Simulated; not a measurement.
# Pr2Se6Yb2, PBE: a self-consistent calculation at fixed positions

Program: an electronic-structure code (development build), plane waves with its own PAW datasets. The cell is strained, with displaced atoms. It was generated, and needn't be a real material.

## Input

Lengths are in Å, energies in eV and positions fractional. Keys for the starting density, mixing and convergence are left out.

```yaml
crystal:
  lattice:
    - [3.969217, 0.01353, -0.008924]
    - [1.962616, -6.355856, -0.060536]
    - [0.021932, -0.084783, -9.798497]
  atoms:
    - { symbol: Pr, position: [0.716154, 0.446585, 0.763041] }
    - { symbol: Pr, position: [0.294386, 0.543456, 0.240693] }
    - { symbol: Se, position: [0.2969, 0.274185, 0.956423] }
    - { symbol: Se, position: [0.630722, 0.73145, 0.444595] }
    - { symbol: Se, position: [0.7347, 0.728866, 0.087518] }
    - { symbol: Se, position: [0.358855, 0.293759, 0.576028] }
    - { symbol: Yb, position: [0.983973, 0.031491, 0.984771] }
    - { symbol: Yb, position: [0.972527, 0.031966, 0.453545] }
    - { symbol: Se, position: [0.15365, 0.829081, 0.749485] }
    - { symbol: Se, position: [0.815446, 0.168359, 0.206815] }
kpoints:
  mp_grid: { grid: [5, 3, 2], shift: [0.5, 0.0, 0.5] }
magnetization:
  spin_polarized: false
scf:
  occupations: { method: fermi_dirac }
  lower_state_search: "off"
hamiltonian:
  pseudopotentials: { kind: paw }
  xc: pbe
basis:
  ecutwfc: 420
```

## Result

- Free energy: -74286.0134 eV per cell, -7428.6013 eV per atom (its zero depends on the PAW datasets)
- Energy extrapolated to zero smearing: -74285.5053 eV per cell
- Valence electrons: 170
- k-points at the start of the run: 15
- Spin: not polarised

Electrons near each atom are the smooth valence density's integral over a sphere (radii in Å: Pr 1.40, Se 1.40, Yb 1.40). The spheres may overlap, only waves up to 11 Å⁻¹ are summed, and the values aren't ionic charges.

| Atom | Electrons |
|---|---|
| Pr 1 | 10.40 |
| Pr 2 | 10.46 |
| Se 3 | 15.38 |
| Se 4 | 15.10 |
| Se 5 | 15.19 |
| Se 6 | 15.14 |
| Yb 7 | 22.55 |
| Yb 8 | 22.12 |
| Se 9 | 15.03 |
| Se 10 | 15.35 |

Long-wave Fourier components of the smooth valence density, as its integral over the cell times exp(-iG·r), in electrons:

| h k l | d, Å | Re | Im |
|---|---|---|---|
| 0 0 1 | 9.797 | 6.39 | -5.88 |
| 0 1 0 | 6.362 | 26.9 | -8.50 |
| 0 1 1 | 5.379 | 5.39 | -10.6 |
| 0 1 -1 | 5.293 | -0.05 | -1.73 |
| 0 0 2 | 4.899 | 29.7 | 0.78 |
| 0 1 2 | 3.915 | 28.2 | 2.07 |
| 0 1 -2 | 3.849 | 33.0 | -22.7 |
| 1 0 0 | 3.796 | 23.9 | 6.30 |
| 1 1 0 | 3.782 | 30.7 | 3.57 |
| 1 0 -1 | 3.541 | -12.7 | 2.90 |
| 1 1 1 | 3.539 | -1.75 | 1.03 |
| 1 0 1 | 3.539 | 37.0 | -0.71 |
| 1 1 -1 | 3.517 | -3.58 | 1.87 |
| 0 0 3 | 3.266 | -5.83 | -13.4 |

This state isn't known to be the ground state.
